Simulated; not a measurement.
# H3Eu2, RPBE +U: a self-consistent calculation at fixed positions

Program: an electronic-structure code (development build), plane waves with its own PAW datasets. The cell is a known structure type with other elements put in, then strained and with its atoms displaced. It was generated, and needn't be a real material.

## Input

Lengths are in Å, energies in eV and positions fractional. Keys for the starting density, mixing and convergence are left out.

```yaml
crystal:
  lattice:
    - [4.248875, 0.025748, -0.078496]
    - [0.025748, 4.247916, 0.126156]
    - [-0.078496, 0.126156, 4.239362]
  atoms:
    - { symbol: H, position: [0.505406, 0.960625, 0.997339] }
    - { symbol: H, position: [0.989141, 0.502408, 0.953565] }
    - { symbol: H, position: [0.984856, 0.990454, 0.526192] }
    - { symbol: Eu, position: [0.988071, 0.958518, 0.028624] }
    - { symbol: Eu, position: [0.454696, 0.506817, 0.518983] }
kpoints:
  mp_grid: { grid: [4, 4, 4], shift: [0.5, 0.0, 0.0] }
magnetization:
  spin_polarized: false
scf:
  occupations: { method: fermi_dirac }
hamiltonian:
  pseudopotentials: { kind: paw }
  xc: rpbe
  hubbard:
    projectors: all-electron-ortho-atomic
    sites: [{ species: Eu, l: f, u: 6.95, j: 0.97 }]
basis:
  ecutwfc: 420
```

## Result

- Free energy: -17589.3818 eV per cell, -3517.8764 eV per atom (its zero depends on the PAW datasets)
- Energy extrapolated to zero smearing: -17589.2818 eV per cell
- Valence electrons: 37
- k-points at the start of the run: 32
- Spin: not polarised

Electrons near each atom are the smooth valence density's integral over a sphere (radii in Å: H 0.66, Eu 1.40). The spheres may overlap, only waves up to 11 Å⁻¹ are summed, and the values aren't ionic charges.

| Atom | Electrons |
|---|---|
| H 1 | 0.67 |
| H 2 | 0.67 |
| H 3 | 0.66 |
| Eu 4 | 14.83 |
| Eu 5 | 14.56 |

Eigenvalues of the Hubbard occupation matrices (for one spin):

- Eu 4 4f: 0.00 0.01 0.01 0.02 1.00 1.00 1.00
- Eu 5 4f: 0.00 0.00 0.00 0.17 1.00 1.00 1.00

Long-wave Fourier components of the smooth valence density, as its integral over the cell times exp(-iG·r), in electrons:

| h k l | d, Å | Re | Im |
|---|---|---|---|
| 1 0 0 | 4.246 | 1.42 | -2.33 |
| 0 1 0 | 4.242 | 0.51 | 4.00 |
| 0 0 1 | 4.231 | 0.80 | -0.34 |
| 0 1 1 | 3.090 | 18.6 | -0.73 |
| 1 0 -1 | 3.055 | 17.4 | 5.91 |
| 1 1 0 | 3.022 | 17.6 | 5.36 |
| 1 -1 0 | 2.981 | 17.5 | 1.46 |
| 1 0 1 | 2.943 | 17.7 | 0.89 |
| 0 1 -1 | 2.910 | 16.9 | 4.87 |
| 1 -1 -1 | 2.519 | -1.15 | -3.31 |
| 1 1 1 | 2.478 | -1.94 | -0.10 |
| 1 1 -1 | 2.441 | -2.34 | 0.87 |
| 1 -1 1 | 2.362 | -2.10 | -4.12 |
| 2 0 0 | 2.123 | 13.3 | 4.58 |

This state isn't known to be the ground state.
